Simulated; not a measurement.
# Cl2Ba2H2, r2SCAN: a self-consistent calculation at fixed positions

Program: an electronic-structure code (development build), plane waves with its own PAW datasets. The cell is strained, with displaced atoms. It was generated, and needn't be a real material.

## Input

Lengths are in Å, energies in eV and positions fractional. Keys for the starting density, mixing and convergence are left out.

```yaml
crystal:
  lattice:
    - [4.338905, 0.028859, 0.084286]
    - [0.028859, 4.316378, 0.006812]
    - [0.13884, 0.01122, 7.211748]
  atoms:
    - { symbol: Cl, position: [0.21144, 0.294101, 0.690219] }
    - { symbol: Cl, position: [0.714824, 0.754189, 0.331526] }
    - { symbol: Ba, position: [0.258306, 0.310081, 0.196227] }
    - { symbol: Ba, position: [0.740326, 0.736362, 0.758638] }
    - { symbol: H, position: [0.76564, 0.209013, 0.036183] }
    - { symbol: H, position: [0.23095, 0.796517, 0.96596] }
kpoints:
  mp_grid: { grid: [4, 4, 3], shift: [0.0, 0.5, 0.0] }
magnetization:
  spin_polarized: false
scf:
  occupations: { method: fermi_dirac, width: 0.078 }
  lower_state_search: "off"
hamiltonian:
  pseudopotentials: { kind: paw }
  xc: r2scan
basis:
  ecutwfc: 500
```

## Result

- Free energy: -14138.1748 eV per cell, -2356.3625 eV per atom (its zero depends on the PAW datasets)
- Energy extrapolated to zero smearing: -14138.1748 eV per cell
- Valence electrons: 36
- k-points at the start of the run: 24
- Spin: not polarised

Electrons near each atom are the smooth valence density's integral over a sphere (radii in Å: Cl 1.28, Ba 1.40, H 0.66). The spheres may overlap, only waves up to 11 Å⁻¹ are summed, and the values aren't ionic charges.

| Atom | Electrons |
|---|---|
| Cl 1 | 6.29 |
| Cl 2 | 6.28 |
| Ba 3 | 7.36 |
| Ba 4 | 7.37 |
| H 5 | 0.65 |
| H 6 | 0.65 |

Long-wave Fourier components of the smooth valence density, as its integral over the cell times exp(-iG·r), in electrons:

| h k l | d, Å | Re | Im |
|---|---|---|---|
| 0 0 1 | 7.208 | -0.19 | 0.78 |
| 1 0 0 | 4.336 | -0.32 | 0.04 |
| 0 1 0 | 4.316 | -3.30 | 0.57 |
| 1 0 1 | 3.781 | -0.68 | -0.03 |
| 0 1 1 | 3.707 | -0.95 | -1.85 |
| 0 1 -1 | 3.699 | 1.62 | -1.84 |
| 1 0 -1 | 3.654 | 0.95 | -3.66 |
| 0 0 2 | 3.604 | -11.9 | -1.63 |
| 1 1 0 | 3.079 | -12.5 | 0.35 |
| 1 -1 0 | 3.039 | 11.9 | 3.70 |
| 1 1 1 | 2.862 | 4.40 | -0.01 |
| 1 -1 1 | 2.826 | -2.70 | -0.52 |
| 1 0 2 | 2.826 | -6.16 | -1.04 |
| 1 1 -1 | 2.802 | 2.24 | 1.29 |

This state isn't known to be the ground state.
